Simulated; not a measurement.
# Zr4Zn8, PBEsol: a self-consistent calculation at fixed positions

Program: an electronic-structure code (development build), plane waves with its own PAW datasets. The cell is disordered. It was generated, and needn't be a real material.

## Input

Lengths are in Å, energies in eV and positions fractional. Keys for the starting density, mixing and convergence are left out.

```yaml
crystal:
  lattice:
    - [6.181846, -0.37527, 1.078496]
    - [0.974016, 5.418726, 0.070728]
    - [-1.04287, 0.395898, 6.687943]
  atoms:
    - { symbol: Zr, position: [0.438804, 0.518233, 0.235023] }
    - { symbol: Zr, position: [0.982477, 0.767013, 0.854182] }
    - { symbol: Zr, position: [0.762849, 0.291557, 0.914961] }
    - { symbol: Zr, position: [0.932934, 0.519473, 0.285973] }
    - { symbol: Zn, position: [0.819585, 0.032436, 0.353311] }
    - { symbol: Zn, position: [0.090552, 0.240546, 0.618127] }
    - { symbol: Zn, position: [0.326122, 0.401203, 0.85554] }
    - { symbol: Zn, position: [0.400763, 0.953874, 0.917522] }
    - { symbol: Zn, position: [0.655823, 0.70059, 0.589373] }
    - { symbol: Zn, position: [0.170747, 0.830563, 0.482284] }
    - { symbol: Zn, position: [0.533387, 0.213887, 0.576398] }
    - { symbol: Zn, position: [0.438753, 0.016221, 0.274203] }
kpoints:
  mp_grid: { grid: [3, 4, 3], shift: [0.5, 0.5, 0.5] }
magnetization:
  spin_polarized: false
scf:
  occupations: { method: fermi_dirac, width: 0.0171 }
  lower_state_search: "off"
hamiltonian:
  pseudopotentials: { kind: paw }
  xc: pbesol
basis:
  ecutwfc: 420
```

## Result

- Free energy: -42759.2376 eV per cell, -3563.2698 eV per atom (its zero depends on the PAW datasets)
- Energy extrapolated to zero smearing: -42759.2329 eV per cell
- Valence electrons: 144
- k-points at the start of the run: 18
- Spin: not polarised

Electrons near each atom are the smooth valence density's integral over a sphere (radii in Å: Zr 1.40, Zn 1.40). The spheres may overlap, only waves up to 11 Å⁻¹ are summed, and the values aren't ionic charges.

| Atom | Electrons |
|---|---|
| Zr 1 | 10.02 |
| Zr 2 | 9.96 |
| Zr 3 | 9.99 |
| Zr 4 | 10.00 |
| Zn 5 | 11.37 |
| Zn 6 | 11.33 |
| Zn 7 | 11.46 |
| Zn 8 | 11.19 |
| Zn 9 | 11.23 |
| Zn 10 | 11.42 |
| Zn 11 | 11.42 |
| Zn 12 | 11.47 |

Long-wave Fourier components of the smooth valence density, as the integral over the cell of the density times exp(-iG·r), in electrons:

| h k l | d, Å | Re | Im |
|---|---|---|---|
| 0 0 1 | 6.774 | -16.5 | 4.83 |
| 1 0 0 | 6.243 | -11.2 | -3.05 |
| 0 1 0 | 5.463 | 7.17 | -5.40 |
| 1 0 1 | 4.612 | 0.43 | -1.70 |
| 1 0 -1 | 4.569 | -11.4 | -8.12 |
| 1 1 0 | 4.372 | -4.49 | 5.77 |
| 0 1 1 | 4.341 | -1.85 | -6.65 |
| 0 1 -1 | 4.169 | -15.9 | 1.90 |
| 1 -1 0 | 3.892 | -6.80 | -9.48 |
| 1 1 1 | 3.742 | -0.46 | -1.42 |
| 1 1 -1 | 3.608 | -0.89 | 5.56 |
| 1 -1 -1 | 3.410 | -11.8 | -14.2 |
| 0 0 2 | 3.387 | -1.19 | 19.4 |
| 1 -1 1 | 3.341 | -5.19 | 11.4 |

This state isn't known to be the ground state.
